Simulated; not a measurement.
# Sb4Os4, PBE with spin-orbit coupling: a self-consistent calculation at fixed positions

Program: an electronic-structure code (development build), plane waves with its own PAW datasets. The cell is a known structure type with other elements put in, at an estimated volume. It was generated, and needn't be a real material.

## Input

Lengths are in Å, energies in eV and positions fractional. Keys for the starting density, mixing and convergence are left out.

```yaml
crystal:
  lattice:
    - [5.373446, 0.0, 0.0]
    - [0.0, 5.373446, 0.0]
    - [0.0, 0.0, 5.373446]
  atoms:
    - { symbol: Sb, position: [0.84, 0.84, 0.84] }
    - { symbol: Sb, position: [0.66, 0.16, 0.34] }
    - { symbol: Sb, position: [0.34, 0.66, 0.16] }
    - { symbol: Sb, position: [0.16, 0.34, 0.66] }
    - { symbol: Os, position: [0.14, 0.14, 0.14], spin: 2, spin_axis: [0.0, 0.0, 1.0] }
    - { symbol: Os, position: [0.36, 0.86, 0.64], spin: 2, spin_axis: [0.0, 0.0, 1.0] }
    - { symbol: Os, position: [0.64, 0.36, 0.86], spin: 2, spin_axis: [0.0, 0.0, 1.0] }
    - { symbol: Os, position: [0.86, 0.64, 0.36], spin: 2, spin_axis: [0.0, 0.0, 1.0] }
kpoints:
  mp_grid: { grid: [4, 4, 4], shift: [0.5, 0.5, 0.5] }
magnetization:
  noncollinear: true
  spin_orbit: true
scf:
  occupations: { method: fermi_dirac }
hamiltonian:
  pseudopotentials: { kind: paw_fr }
  xc: pbe
basis:
  ecutwfc: 420
```

## Result

- Free energy: -71596.7851 eV per cell, -8949.5981 eV per atom (its zero depends on the PAW datasets)
- Energy extrapolated to zero smearing: -71596.6556 eV per cell
- Valence electrons: 124
- k-points at the start of the run: 16
- Spin: spinor wavefunctions, with every site's spin moment under 0.01 μB

Electrons near each atom are the smooth valence density's integral over a sphere (radii in Å: Sb 1.40, Os 1.40). The spheres may overlap, only waves up to 11 Å⁻¹ are summed, and the values aren't ionic charges.

| Atom | Electrons |
|---|---|
| Sb 1 | 13.20 |
| Sb 2 | 13.20 |
| Sb 3 | 13.20 |
| Sb 4 | 13.20 |
| Os 5 | 14.68 |
| Os 6 | 14.68 |
| Os 7 | 14.68 |
| Os 8 | 14.68 |

Long-wave Fourier components of the smooth valence density, as its integral over the cell times exp(-iG·r), in electrons:

| h k l | d, Å | Re | Im |
|---|---|---|---|
| 0 1 1 | 3.800 | 0.00 | -2.95 |
| 0 1 -1 | 3.800 | 0.00 | -2.95 |
| 1 0 1 | 3.800 | 0.00 | -2.95 |
| 1 0 -1 | 3.800 | 0.00 | 2.95 |
| 1 1 0 | 3.800 | 0.00 | -2.95 |
| 1 -1 0 | 3.800 | 0.00 | -2.95 |
| 1 1 1 | 3.102 | 15.3 | -4.70 |
| 1 1 -1 | 3.102 | 15.3 | 4.70 |
| 1 -1 1 | 3.102 | 15.3 | 4.70 |
| 1 -1 -1 | 3.102 | 15.3 | -4.70 |
| 0 0 2 | 2.687 | -19.6 | 0.00 |
| 0 2 0 | 2.687 | -19.6 | 0.00 |
| 2 0 0 | 2.687 | -19.6 | 0.00 |
| 0 1 2 | 2.403 | 0.00 | -3.30 |

This state isn't known to be the ground state.
